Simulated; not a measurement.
# In2Te4K2, r2SCAN: a self-consistent calculation at fixed positions

Program: an electronic-structure code (development build), plane waves with its own PAW datasets. The cell matches entry 7222840 of the Crystallography Open Database, at 0.993 times its volume per atom.

## Input

Lengths are in Å, energies in eV and positions fractional. Keys for the starting density, mixing and convergence are left out.

```yaml
crystal:
  lattice:
    - [-4.24982, 4.24982, 3.68617]
    - [4.24982, -4.24982, 3.68617]
    - [4.24982, 4.24982, -3.68617]
  atoms:
    - { symbol: In, position: [0.75, 0.25, 0.5] }
    - { symbol: In, position: [0.25, 0.75, 0.5] }
    - { symbol: Te, position: [0.677, 0.177, 0.854] }
    - { symbol: Te, position: [0.177, 0.323, 0.5] }
    - { symbol: Te, position: [0.323, 0.823, 0.146] }
    - { symbol: Te, position: [0.823, 0.677, 0.5] }
    - { symbol: K, position: [0.25, 0.25, 0.0] }
    - { symbol: K, position: [0.75, 0.75, 0.0] }
kpoints:
  mp_grid: { grid: [3, 3, 3], shift: [0.0, 0.0, 0.0] }
magnetization:
  spin_polarized: false
scf:
  occupations: { method: fermi_dirac, width: 0.1297 }
  lower_state_search: "off"
hamiltonian:
  pseudopotentials: { kind: paw }
  xc: r2scan
basis:
  ecutwfc: 500
```

## Result

- Free energy: -42294.9644 eV per cell, -5286.8705 eV per atom (its zero depends on the PAW datasets)
- Energy extrapolated to zero smearing: -42294.9637 eV per cell
- Valence electrons: 108
- k-points at the start of the run: 6
- Spin: not polarised

Electrons near each atom are the smooth valence density's integral over a sphere (radii in Å: In 1.40, Te 1.40, K 1.40). The spheres may overlap, only waves up to 11 Å⁻¹ are summed, and the values aren't ionic charges.

| Atom | Electrons |
|---|---|
| In 1 | 11.42 |
| In 2 | 11.42 |
| Te 3 | 14.17 |
| Te 4 | 14.17 |
| Te 5 | 14.17 |
| Te 6 | 14.17 |
| K 7 | 7.83 |
| K 8 | 7.83 |

Long-wave Fourier components of the smooth valence density, as its integral over the cell times exp(-iG·r), in electrons:

| h k l | d, Å | Re | Im |
|---|---|---|---|
| 0 0 1 | 6.010 | -17.9 | 0.00 |
| 1 -1 0 | 6.010 | -17.9 | 0.00 |
| 1 -1 1 | 4.250 | 2.73 | 0.00 |
| 1 -1 -1 | 4.250 | 2.73 | 0.00 |
| 1 1 -1 | 3.686 | 15.1 | 0.00 |
| 0 1 1 | 3.378 | 29.6 | 0.00 |
| 0 1 -2 | 3.378 | -29.6 | 0.00 |
| 1 0 1 | 3.378 | -29.6 | 0.00 |
| 1 0 -2 | 3.378 | 29.6 | 0.00 |
| 1 -2 0 | 3.378 | -29.6 | 0.00 |
| 1 -2 1 | 3.378 | 29.6 | 0.00 |
| 2 -1 0 | 3.378 | 29.6 | 0.00 |
| 2 -1 -1 | 3.378 | -29.6 | 0.00 |
| 0 2 -1 | 3.142 | -2.50 | 0.00 |

This state isn't known to be the ground state.
